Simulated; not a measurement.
# Ir3ErB2, PBE: a self-consistent calculation at fixed positions

Program: an electronic-structure code (development build), plane waves with its own PAW datasets. The cell is a known structure type with other elements put in, then strained and with its atoms displaced. It was generated, and needn't be a real material.

## Input

Lengths are in Å, energies in eV and positions fractional. Keys for the starting density, mixing and convergence are left out.

```yaml
crystal:
  lattice:
    - [2.813565, 4.551809, -0.008636]
    - [-2.800668, 4.544363, -0.066178]
    - [0.034092, -0.025591, 3.285547]
  atoms:
    - { symbol: Ir, position: [0.51739, 0.472868, 0.521497] }
    - { symbol: Ir, position: [0.508984, 0.01807, 0.518952] }
    - { symbol: Ir, position: [0.962042, 0.49861, 0.590411] }
    - { symbol: Er, position: [0.057127, 0.003873, 0.04614] }
    - { symbol: B, position: [0.299711, 0.356893, 0.961071] }
    - { symbol: B, position: [0.672575, 0.680413, 0.944763] }
kpoints:
  mp_grid: { grid: [4, 4, 6], shift: [0.5, 0.5, 0.0] }
magnetization:
  spin_polarized: false
scf:
  occupations: { method: fermi_dirac }
  lower_state_search: "off"
hamiltonian:
  pseudopotentials: { kind: paw }
  xc: pbe
basis:
  ecutwfc: 420
```

## Result

- Free energy: -48205.0853 eV per cell, -8034.1809 eV per atom (its zero depends on the PAW datasets)
- Energy extrapolated to zero smearing: -48204.7672 eV per cell
- Valence electrons: 79
- k-points at the start of the run: 48
- Spin: not polarised

Electrons near each atom are the smooth valence density's integral over a sphere (radii in Å: Ir 1.40, Er 1.40, B 1.15). The spheres may overlap, only waves up to 11 Å⁻¹ are summed, and the values aren't ionic charges.

| Atom | Electrons |
|---|---|
| Ir 1 | 16.39 |
| Ir 2 | 16.27 |
| Ir 3 | 16.61 |
| Er 4 | 20.08 |
| B 5 | 3.13 |
| B 6 | 3.49 |

Long-wave Fourier components of the smooth valence density, as its integral over the cell times exp(-iG·r), in electrons:

| h k l | d, Å | Re | Im |
|---|---|---|---|
| 1 0 0 | 4.783 | 1.46 | -1.09 |
| 0 1 0 | 4.770 | 2.44 | -4.14 |
| 1 1 0 | 4.548 | 1.44 | -6.85 |
| 0 0 1 | 3.285 | -12.7 | 5.22 |
| 1 -1 0 | 2.807 | 5.88 | -9.31 |
| 0 1 -1 | 2.739 | 19.2 | 11.8 |
| 1 0 1 | 2.719 | 18.9 | -9.42 |
| 1 0 -1 | 2.696 | 24.4 | -6.37 |
| 1 1 -1 | 2.683 | 18.2 | 3.54 |
| 0 1 1 | 2.673 | 19.1 | -6.82 |
| 2 1 0 | 2.671 | 3.87 | -14.6 |
| 1 2 0 | 2.664 | 5.83 | -3.02 |
| 1 1 1 | 2.643 | 17.1 | -13.3 |
| 2 0 0 | 2.392 | 29.7 | -7.14 |

This state isn't known to be the ground state.
